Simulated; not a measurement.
# H3Se2, BLYP with spin-orbit coupling: a self-consistent calculation at fixed positions

Program: an electronic-structure code (development build), plane waves with its own PAW datasets. The cell is a known structure type with other elements put in, at an estimated volume. It was generated, and needn't be a real material.

## Input

Lengths are in Å, energies in eV and positions fractional. Keys for the starting density, mixing and convergence are left out.

```yaml
crystal:
  lattice:
    - [2.796214, 1.614392, 2.241358]
    - [-2.796214, 1.614392, 2.241358]
    - [0.0, -3.228785, 2.241358]
  atoms:
    - { symbol: H, position: [0.25, 0.75, 0.0] }
    - { symbol: H, position: [0.0, 0.25, 0.75] }
    - { symbol: H, position: [0.75, 0.0, 0.25] }
    - { symbol: Se, position: [0.26, 0.26, 0.26] }
    - { symbol: Se, position: [0.74, 0.74, 0.74] }
kpoints:
  mp_grid: { grid: [5, 5, 5], shift: [0.0, 0.0, 0.0] }
magnetization:
  noncollinear: true
  spin_orbit: true
scf:
  occupations: { method: fermi_dirac, width: 0.0794 }
hamiltonian:
  pseudopotentials: { kind: paw_fr }
  xc: blyp
basis:
  ecutwfc: 420
```

## Result

- Free energy: -11003.4726 eV per cell, -2200.6945 eV per atom (its zero depends on the PAW datasets)
- Energy extrapolated to zero smearing: -11003.4423 eV per cell
- Valence electrons: 35
- k-points at the start of the run: 19
- Spin: spinor wavefunctions, with every site's spin moment under 0.01 μB

Electrons near each atom are the smooth valence density's integral over a sphere (radii in Å: H 0.66, Se 1.40). The spheres may overlap, only waves up to 11 Å⁻¹ are summed, and the values aren't ionic charges.

| Atom | Electrons |
|---|---|
| H 1 | 0.51 |
| H 2 | 0.51 |
| H 3 | 0.51 |
| Se 4 | 14.70 |
| Se 5 | 14.70 |

Long-wave Fourier components of the smooth valence density, as its integral over the cell times exp(-iG·r), in electrons:

| h k l | d, Å | Re | Im |
|---|---|---|---|
| 0 0 1 | 3.930 | -0.83 | 0.00 |
| 0 1 0 | 3.930 | -0.83 | 0.00 |
| 1 0 0 | 3.930 | -0.83 | 0.00 |
| 0 1 -1 | 2.796 | 20.1 | 1.18 |
| 1 0 -1 | 2.796 | 20.1 | -1.18 |
| 1 -1 0 | 2.796 | 20.1 | 1.18 |
| 0 1 1 | 2.762 | -19.7 | 0.00 |
| 1 0 1 | 2.762 | -19.7 | 0.00 |
| 1 1 0 | 2.762 | -19.7 | 0.00 |
| 1 1 -1 | 2.278 | -1.57 | 0.00 |
| 1 -1 1 | 2.278 | -1.57 | 0.00 |
| 1 -1 -1 | 2.278 | -1.57 | 0.00 |
| 1 1 1 | 2.241 | 4.56 | 0.00 |
| 0 0 2 | 1.965 | -15.5 | 0.00 |

This state isn't known to be the ground state.
